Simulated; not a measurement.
# ReF6Rb2, r2SCAN: a self-consistent calculation at fixed positions

Program: an electronic-structure code (development build), plane waves with its own PAW datasets. The cell is a known structure type with other elements put in, at an estimated volume. It was generated, and needn't be a real material.

## Input

Lengths are in Å, energies in eV and positions fractional. Keys for the starting density, mixing and convergence are left out.

```yaml
crystal:
  lattice:
    - [3.002159, 5.19989, 0.0]
    - [-3.002159, 5.19989, 0.0]
    - [0.0, 0.0, 4.678717]
  atoms:
    - { symbol: Re, position: [0.0, 0.0, 0.0] }
    - { symbol: F, position: [0.3254, 0.8373, 0.2299] }
    - { symbol: F, position: [0.8373, 0.3254, 0.2299] }
    - { symbol: F, position: [0.8373, 0.8373, 0.2299] }
    - { symbol: F, position: [0.1627, 0.1627, 0.7701] }
    - { symbol: F, position: [0.1627, 0.6746, 0.7701] }
    - { symbol: F, position: [0.6746, 0.1627, 0.7701] }
    - { symbol: Rb, position: [0.3333, 0.3334, 0.2955] }
    - { symbol: Rb, position: [0.6667, 0.6666, 0.7045] }
kpoints:
  mp_grid: { grid: [4, 4, 4], shift: [0.0, 0.0, 0.5] }
magnetization:
  spin_polarized: false
scf:
  occupations: { method: fermi_dirac }
  lower_state_search: "off"
hamiltonian:
  pseudopotentials: { kind: paw }
  xc: r2scan
basis:
  ecutwfc: 500
```

## Result

- Free energy: -22301.1694 eV per cell, -2477.9077 eV per atom (its zero depends on the PAW datasets)
- Energy extrapolated to zero smearing: -22300.9687 eV per cell
- Valence electrons: 75
- k-points at the start of the run: 20
- Spin: not polarised

Electrons near each atom are the smooth valence density's integral over a sphere (radii in Å: Re 1.40, F 0.96, Rb 1.40). The spheres may overlap, only waves up to 11 Å⁻¹ are summed, and the values aren't ionic charges.

| Atom | Electrons |
|---|---|
| Re 1 | 13.78 |
| F 2 | 6.73 |
| F 3 | 6.73 |
| F 4 | 6.73 |
| F 5 | 6.73 |
| F 6 | 6.73 |
| F 7 | 6.73 |
| Rb 8 | 7.46 |
| Rb 9 | 7.46 |

Long-wave Fourier components of the smooth valence density, as its integral over the cell times exp(-iG·r), in electrons:

| h k l | d, Å | Re | Im |
|---|---|---|---|
| 0 1 0 | 5.200 | 12.7 | 0.00 |
| 1 0 0 | 5.200 | 12.7 | 0.00 |
| 1 1 0 | 5.200 | 12.7 | 0.00 |
| 0 0 1 | 4.679 | 12.4 | 0.00 |
| 0 1 1 | 3.478 | 12.7 | 0.00 |
| 0 1 -1 | 3.478 | 10.1 | 0.00 |
| 1 0 1 | 3.478 | 12.7 | 0.00 |
| 1 0 -1 | 3.478 | 10.1 | 0.00 |
| 1 1 1 | 3.478 | 10.1 | 0.00 |
| 1 1 -1 | 3.478 | 12.7 | 0.00 |
| 1 2 0 | 3.002 | 5.48 | 0.00 |
| 1 -1 0 | 3.002 | 5.48 | 0.00 |
| 2 1 0 | 3.002 | 5.48 | 0.00 |
| 0 2 0 | 2.600 | -11.6 | 0.00 |

This state isn't known to be the ground state.
